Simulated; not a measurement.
# PdCuF6, r2SCAN +U: a self-consistent calculation at fixed positions

Program: an electronic-structure code (development build), plane waves with its own PAW datasets. The cell is a known structure type with other elements put in, at an estimated volume. It was generated, and needn't be a real material.

## Input

Lengths are in Å, energies in eV and positions fractional. Keys for the starting density, mixing and convergence are left out.

```yaml
crystal:
  lattice:
    - [5.00980921, 0.0, 0.0]
    - [-2.5049051, 4.33862566, 0.0]
    - [0.0, -2.89241378, 4.61236194]
  atoms:
    - { symbol: Pd, position: [0.0, 0.0, 0.0], spin: 1.0 }
    - { symbol: Cu, position: [0.5, 0.0, 0.5], spin: -1.0 }
    - { symbol: F, position: [0.236, 0.876, 0.751] }
    - { symbol: F, position: [0.875, 0.111, 0.751] }
    - { symbol: F, position: [0.64, 0.515, 0.751] }
    - { symbol: F, position: [0.764, 0.124, 0.249] }
    - { symbol: F, position: [0.125, 0.889, 0.249] }
    - { symbol: F, position: [0.36, 0.485, 0.249] }
kpoints:
  mp_grid: { grid: [4, 5, 4], shift: [0.5, 0.0, 0.0] }
magnetization:
  spin_polarized: true
scf:
  occupations: { method: fermi_dirac }
hamiltonian:
  pseudopotentials: { kind: paw }
  xc: r2scan
  hubbard:
    projectors: all-electron-ortho-atomic
    sites:
      - { species: Cu, l: d, u_eff: 5.73 }
      - { species: Pd, l: d, u_eff: 1.73 }
basis:
  ecutwfc: 500
```

## Result

- Free energy: -18468.9919 eV per cell, -2308.6240 eV per atom (its zero depends on the PAW datasets)
- Energy extrapolated to zero smearing: -18468.9919 eV per cell
- Valence electrons: 79
- k-points at the start of the run: 40
- Spin: collinear
- Total spin moment of the cell: about -1.0 μB

Electrons near each atom are the smooth valence density's integral over a sphere (radii in Å: Pd 1.40, Cu 1.40, F 0.96). The spheres may overlap, only waves up to 11 Å⁻¹ are summed, and the values aren't ionic charges. The spin moments are the program's own, from other spheres that don't overlap.

| Atom | Electrons | Spin moment, μB |
|---|---|---|
| Pd 1 | 18.27 | -0.01 |
| Cu 2 | 18.63 | -0.88 |
| F 3 | 6.75 | -0.03 |
| F 4 | 6.75 | -0.01 |
| F 5 | 6.75 | -0.01 |
| F 6 | 6.75 | -0.03 |
| F 7 | 6.75 | -0.01 |
| F 8 | 6.75 | -0.01 |

Long-wave Fourier components of the smooth valence density, as the integral over the cell of the density times exp(-iG·r), in electrons:

| h k l | d, Å | Re | Im |
|---|---|---|---|
| 0 0 1 | 4.612 | -1.85 | 0.00 |
| 0 1 -1 | 4.140 | -0.38 | 0.00 |
| 1 -1 0 | 4.140 | -0.33 | 0.00 |
| 1 0 0 | 4.140 | -0.36 | 0.00 |
| 0 1 0 | 3.676 | 33.9 | 0.00 |
| 1 -1 1 | 3.676 | 33.9 | 0.00 |
| 1 0 -1 | 3.676 | 33.9 | 0.00 |
| 0 1 -2 | 2.705 | 19.1 | 0.00 |
| 1 0 1 | 2.705 | 19.0 | 0.00 |
| 1 -1 -1 | 2.705 | 19.0 | 0.00 |
| 1 1 -1 | 2.505 | 9.47 | 0.00 |
| 1 -2 1 | 2.505 | 9.38 | 0.00 |
| 2 -1 0 | 2.505 | 9.45 | 0.00 |
| 0 1 1 | 2.333 | -4.98 | 0.00 |

This state isn't known to be the ground state.
